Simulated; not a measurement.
# TmS, a composed functional: a self-consistent calculation at fixed positions

Program: an electronic-structure code (development build), plane waves with its own PAW datasets. The cell is a known structure type with other elements put in, at an estimated volume. It was generated, and needn't be a real material.

## Input

Lengths are in Å, energies in eV and positions fractional. Keys for the starting density, mixing and convergence are left out.

```yaml
crystal:
  lattice:
    - [0.0, 2.698238, 2.698238]
    - [2.698238, 0.0, 2.698238]
    - [2.698238, 2.698238, 0.0]
  atoms:
    - { symbol: Tm, position: [0.5, 0.5, 0.5], spin: 2.0 }
    - { symbol: S, position: [0.0, 0.0, 0.0] }
kpoints:
  mp_grid: { grid: [6, 6, 6], shift: [0, 0, 0] }
magnetization:
  spin_polarized: true
scf:
  occupations: { method: cold, width: 0.1066 }
hamiltonian:
  pseudopotentials: { kind: paw }
  xc: { exchange: pbe, correlation: pbe, exx: { coeff: 0.243 } }
basis:
  ecutwfc: 420
```

## Result

- Free energy: -13815.5055 eV per cell, -6907.7528 eV per atom (its zero depends on the PAW datasets)
- Energy extrapolated to zero smearing: -13815.5054 eV per cell
- Valence electrons: 29
- k-points at the start of the run: 16
- Spin: collinear
- Total spin moment of the cell: about 1.0 μB

Electrons near each atom are the smooth valence density's integral over a sphere (radii in Å: Tm 1.40, S 1.32). The spheres may overlap, only waves up to 11 Å⁻¹ are summed, and the values aren't ionic charges. The spin moments are the program's own, from other spheres that don't overlap.

| Atom | Electrons | Spin moment, μB |
|---|---|---|
| Tm 1 | 21.11 | 1.09 |
| S 2 | 5.62 | 0.00 |

Long-wave Fourier components of the smooth valence density, as its integral over the cell times exp(-iG·r), in electrons:

| h k l | d, Å | Re | Im |
|---|---|---|---|
| 0 0 1 | 3.116 | -13.3 | 0.00 |
| 0 1 0 | 3.116 | -13.3 | 0.00 |
| 1 0 0 | 3.116 | -13.3 | 0.00 |
| 1 1 1 | 3.116 | -13.3 | 0.00 |
| 0 1 1 | 2.698 | 17.1 | 0.00 |
| 1 0 1 | 2.698 | 17.1 | 0.00 |
| 1 1 0 | 2.698 | 17.1 | 0.00 |
| 1 2 1 | 1.908 | 11.8 | 0.00 |
| 2 1 1 | 1.908 | 11.8 | 0.00 |
| 0 1 -1 | 1.908 | 11.8 | 0.00 |
| 1 0 -1 | 1.908 | 11.8 | 0.00 |
| 1 1 2 | 1.908 | 11.8 | 0.00 |
| 1 -1 0 | 1.908 | 11.8 | 0.00 |
| 0 1 2 | 1.627 | -9.17 | 0.00 |

This state isn't known to be the ground state. An open f shell has many self-consistent states, and a run often ends in a higher one.
